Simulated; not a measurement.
# Cu3VSe4, a composed functional: a self-consistent calculation at fixed positions

Program: an electronic-structure code (development build), plane waves with its own PAW datasets. The cell is strained, with displaced atoms. It was generated, and needn't be a real material.

## Input

Lengths are in Å, energies in eV and positions fractional. Keys for the starting density, mixing and convergence are left out.

```yaml
crystal:
  lattice:
    - [5.769977, -0.000221, -0.001476]
    - [-0.000221, 5.71444, -0.102958]
    - [-0.001476, -0.102958, 5.715467]
  atoms:
    - { symbol: Cu, position: [0.995984, 0.495867, 0.492614] }
    - { symbol: Cu, position: [0.49906, 0.993138, 0.501825] }
    - { symbol: Cu, position: [0.501136, 0.492358, 0.007653] }
    - { symbol: V, position: [0.50838, 0.498384, 0.501517] }
    - { symbol: Se, position: [0.251317, 0.257779, 0.255588] }
    - { symbol: Se, position: [0.24499, 0.744875, 0.741175] }
    - { symbol: Se, position: [0.743566, 0.746125, 0.249653] }
    - { symbol: Se, position: [0.746956, 0.248434, 0.738238] }
kpoints:
  mp_grid: { grid: [3, 3, 3], shift: [0.5, 0.0, 0.0] }
magnetization:
  spin_polarized: false
scf:
  occupations: { method: fermi_dirac }
  lower_state_search: "off"
hamiltonian:
  pseudopotentials: { kind: paw }
  xc: { exchange: slater, correlation: pbe }
basis:
  ecutwfc: 420
```

## Result

- Free energy: -43789.8152 eV per cell, -5473.7269 eV per atom (its zero depends on the PAW datasets)
- Energy extrapolated to zero smearing: -43789.8104 eV per cell
- Valence electrons: 134
- k-points at the start of the run: 14
- Spin: not polarised

Electrons near each atom are the smooth valence density's integral over a sphere (radii in Å: Cu 1.40, V 1.40, Se 1.40). The spheres may overlap, only waves up to 11 Å⁻¹ are summed, and the values aren't ionic charges.

| Atom | Electrons |
|---|---|
| Cu 1 | 18.54 |
| Cu 2 | 18.53 |
| Cu 3 | 18.51 |
| V 4 | 12.18 |
| Se 5 | 14.99 |
| Se 6 | 14.94 |
| Se 7 | 14.96 |
| Se 8 | 14.97 |

Long-wave Fourier components of the smooth valence density, as its integral over the cell times exp(-iG·r), in electrons:

| h k l | d, Å | Re | Im |
|---|---|---|---|
| 1 0 0 | 5.770 | -29.2 | 1.04 |
| 0 0 1 | 5.713 | -30.9 | -1.40 |
| 0 1 0 | 5.712 | -30.0 | -0.64 |
| 0 1 -1 | 4.114 | -6.21 | -2.53 |
| 1 0 -1 | 4.061 | -6.35 | -1.01 |
| 1 -1 0 | 4.059 | -6.39 | -0.29 |
| 1 1 0 | 4.059 | -6.30 | -0.31 |
| 1 0 1 | 4.059 | -6.29 | 0.04 |
| 0 1 1 | 3.968 | -6.33 | 2.01 |
| 1 1 -1 | 3.350 | 36.6 | -43.5 |
| 1 -1 1 | 3.349 | 38.4 | -47.1 |
| 1 -1 -1 | 3.270 | 36.7 | 44.7 |
| 1 1 1 | 3.269 | 34.1 | 47.7 |
| 2 0 0 | 2.885 | 8.52 | -1.92 |

This state isn't known to be the ground state.
